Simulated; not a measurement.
# Sr2Re4, a composed functional: a self-consistent calculation at fixed positions

Program: an electronic-structure code (development build), plane waves with its own PAW datasets. The cell is a known structure type with other elements put in, then strained and with its atoms displaced. It was generated, and needn't be a real material.

## Input

Lengths are in Å, energies in eV and positions fractional. Keys for the starting density, mixing and convergence are left out.

```yaml
crystal:
  lattice:
    - [-0.022498, 3.835003, 3.812082]
    - [3.818756, -5.7e-05, 3.789641]
    - [3.830064, 3.823869, -0.011364]
  atoms:
    - { symbol: Sr, position: [0.97239, 0.028175, 0.000334] }
    - { symbol: Sr, position: [0.254101, 0.230723, 0.268251] }
    - { symbol: Re, position: [0.616645, 0.609629, 0.645602] }
    - { symbol: Re, position: [0.10147, 0.648855, 0.611538] }
    - { symbol: Re, position: [0.630351, 0.656051, 0.100447] }
    - { symbol: Re, position: [0.648996, 0.109984, 0.5958] }
kpoints:
  mp_grid: { grid: [2, 2, 2], shift: [0, 0, 0] }
magnetization:
  spin_polarized: false
scf:
  occupations: { method: methfessel_paxton, width: 0.2182 }
hamiltonian:
  pseudopotentials: { kind: paw }
  xc:
    exchange: pbe
    correlation: pbe
    exx: [{ coeff: 0.182, omega: 0.484 }, { coeff: 0.044 }]
basis:
  ecutwfc: 420
```

## Result

The hybrid ran on the mesh above. Its free energy and density were then corrected to a 4×4×4 mesh, by adding the change that a PBE run showed between the two meshes.

- Free energy: -50560.8383 eV per cell, -8426.8064 eV per atom (its zero depends on the PAW datasets)
- Valence electrons: 80
- k-points at the start of the run: 8
- Spin: not polarised

Electrons near each atom are the smooth valence density's integral over a sphere (radii in Å: Sr 1.40, Re 1.40). The spheres may overlap, only waves up to 11 Å⁻¹ are summed, and the values aren't ionic charges.

| Atom | Electrons |
|---|---|
| Sr 1 | 8.40 |
| Sr 2 | 8.38 |
| Re 3 | 13.80 |
| Re 4 | 13.85 |
| Re 5 | 13.80 |
| Re 6 | 13.89 |

Long-wave Fourier components of the smooth valence density, as its integral over the cell times exp(-iG·r), in electrons:

| h k l | d, Å | Re | Im |
|---|---|---|---|
| 1 0 0 | 4.437 | -7.13 | 12.5 |
| 0 0 1 | 4.420 | -9.60 | 9.10 |
| 1 1 1 | 4.402 | -7.90 | -9.89 |
| 0 1 0 | 4.402 | -5.42 | 10.4 |
| 0 1 1 | 3.836 | -3.53 | -1.48 |
| 1 0 1 | 3.829 | -4.11 | 1.53 |
| 1 1 0 | 3.806 | -0.17 | -0.23 |
| 1 -1 0 | 2.714 | 8.26 | 1.27 |
| 1 0 -1 | 2.714 | 7.69 | 0.85 |
| 1 1 2 | 2.706 | 7.66 | 2.98 |
| 2 1 1 | 2.704 | 8.19 | -2.66 |
| 0 1 -1 | 2.696 | 7.93 | 3.21 |
| 1 2 1 | 2.690 | 7.85 | -5.13 |
| 1 -1 -1 | 2.319 | 12.0 | 10.9 |

This state isn't known to be the ground state.
